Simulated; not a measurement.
# Si2Te4Zn2, PBE: a self-consistent calculation at fixed positions

Program: an electronic-structure code (development build), plane waves with its own PAW datasets. The cell is a known structure type with other elements put in, then strained and with its atoms displaced. It was generated, and needn't be a real material.

## Input

Lengths are in Å, energies in eV and positions fractional. Keys for the starting density, mixing and convergence are left out.

```yaml
crystal:
  lattice:
    - [0.020317, 6.077289, -0.075024]
    - [6.170501, 0.020317, -0.020391]
    - [3.115326, 3.122079, -6.142575]
  atoms:
    - { symbol: Si, position: [0.514073, 0.449211, 0.007587] }
    - { symbol: Si, position: [0.212322, 0.76171, 0.521918] }
    - { symbol: Te, position: [0.411608, 0.392394, 0.738752] }
    - { symbol: Te, position: [0.61443, 0.132575, 0.221471] }
    - { symbol: Te, position: [0.883067, 0.865306, 0.751502] }
    - { symbol: Te, position: [0.183168, 0.718351, 0.175723] }
    - { symbol: Zn, position: [0.004543, 0.973783, 0.035828] }
    - { symbol: Zn, position: [0.801989, 0.191676, 0.515039] }
kpoints:
  mp_grid: { grid: [4, 4, 3], shift: [0.5, 0.5, 0.5] }
magnetization:
  spin_polarized: false
scf:
  occupations: { method: fermi_dirac }
  lower_state_search: "off"
hamiltonian:
  pseudopotentials: { kind: paw }
  xc: pbe
basis:
  ecutwfc: 420
```

## Result

- Free energy: -35824.3354 eV per cell, -4478.0419 eV per atom (its zero depends on the PAW datasets)
- Energy extrapolated to zero smearing: -35824.2786 eV per cell
- Valence electrons: 96
- k-points at the start of the run: 24
- Spin: not polarised

Electrons near each atom are the smooth valence density's integral over a sphere (radii in Å: Si 1.40, Te 1.40, Zn 1.40). The spheres may overlap, only waves up to 11 Å⁻¹ are summed, and the values aren't ionic charges.

| Atom | Electrons |
|---|---|
| Si 1 | 3.51 |
| Si 2 | 3.29 |
| Te 3 | 14.12 |
| Te 4 | 14.33 |
| Te 5 | 14.39 |
| Te 6 | 14.39 |
| Zn 7 | 11.69 |
| Zn 8 | 11.20 |

Long-wave Fourier components of the smooth valence density, as its integral over the cell times exp(-iG·r), in electrons:

| h k l | d, Å | Re | Im |
|---|---|---|---|
| 0 0 1 | 6.093 | 7.64 | 0.48 |
| 0 1 1 | 5.519 | 6.17 | 2.95 |
| 1 0 1 | 5.491 | 0.31 | -9.05 |
| 0 1 0 | 5.491 | 16.5 | -1.40 |
| 1 0 0 | 5.386 | 5.83 | 5.75 |
| 1 1 1 | 4.343 | -1.21 | -0.07 |
| 1 -1 0 | 4.315 | 2.18 | -3.92 |
| 1 1 2 | 3.574 | 22.4 | -46.3 |
| 1 -1 1 | 3.543 | 9.52 | 29.2 |
| 1 1 0 | 3.501 | 32.8 | 39.5 |
| 1 -1 -1 | 3.501 | 13.0 | -46.6 |
| 1 0 2 | 3.416 | 10.6 | 0.88 |
| 0 1 2 | 3.403 | 9.52 | -10.1 |
| 0 1 -1 | 3.383 | 3.77 | 19.4 |

This state isn't known to be the ground state.
